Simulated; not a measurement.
# Co2Si2Ce, PBE: a self-consistent calculation at fixed positions

Program: an electronic-structure code (development build), plane waves with its own PAW datasets. The cell is a crystal's, with a point defect. It was generated, and needn't be a real material.

## Input

Lengths are in Å, energies in eV and positions fractional. Keys for the starting density, mixing and convergence are left out.

```yaml
crystal:
  lattice:
    - [-0.020209, 3.941173, -0.013551]
    - [3.945056, -0.020209, -0.03472]
    - [2.005297, 1.977215, -5.007531]
  atoms:
    - { symbol: Co, position: [0.377818, 0.320622, 0.28367] }
    - { symbol: Si, position: [0.646614, 0.60628, 0.729152] }
    - { symbol: Ce, position: [0.025754, 0.987716, 0.030389] }
    - { symbol: Co, position: [0.71177, 0.242919, 0.539913] }
    - { symbol: Si, position: [0.222443, 0.782782, 0.53457] }
kpoints:
  mp_grid: { grid: [5, 5, 4], shift: [0.0, 0.0, 0.0] }
magnetization:
  spin_polarized: false
scf:
  occupations: { method: fermi_dirac }
  lower_state_search: "off"
hamiltonian:
  pseudopotentials: { kind: paw }
  xc: pbe
basis:
  ecutwfc: 420
```

## Result

- Free energy: -18100.3933 eV per cell, -3620.0787 eV per atom (its zero depends on the PAW datasets)
- Energy extrapolated to zero smearing: -18100.2883 eV per cell
- Valence electrons: 54
- k-points at the start of the run: 51
- Spin: not polarised

Electrons near each atom are the smooth valence density's integral over a sphere (radii in Å: Co 1.39, Si 1.40, Ce 1.40). The spheres may overlap, only waves up to 11 Å⁻¹ are summed, and the values aren't ionic charges.

| Atom | Electrons |
|---|---|
| Co 1 | 17.03 |
| Si 2 | 4.19 |
| Ce 3 | 9.39 |
| Co 4 | 17.18 |
| Si 5 | 4.13 |

Long-wave Fourier components of the smooth valence density, as its integral over the cell times exp(-iG·r), in electrons:

| h k l | d, Å | Re | Im |
|---|---|---|---|
| 0 0 1 | 4.983 | -12.6 | -9.49 |
| 0 1 1 | 3.690 | -3.65 | 18.1 |
| 1 0 1 | 3.674 | -2.90 | -3.72 |
| 1 0 0 | 3.656 | -7.97 | 2.51 |
| 0 1 0 | 3.646 | -0.20 | -23.1 |
| 1 -1 0 | 2.802 | 3.31 | -8.29 |
| 1 1 1 | 2.774 | 3.66 | 0.26 |
| 0 1 2 | 2.563 | 7.75 | -3.54 |
| 1 0 2 | 2.549 | 17.0 | 12.3 |
| 1 0 -1 | 2.531 | 18.4 | -15.6 |
| 0 1 -1 | 2.519 | 11.2 | 9.02 |
| 0 0 2 | 2.491 | 2.33 | -2.34 |
| 1 -1 -1 | 2.450 | 14.9 | 15.7 |
| 1 1 2 | 2.441 | 12.7 | -14.6 |

This state isn't known to be the ground state.
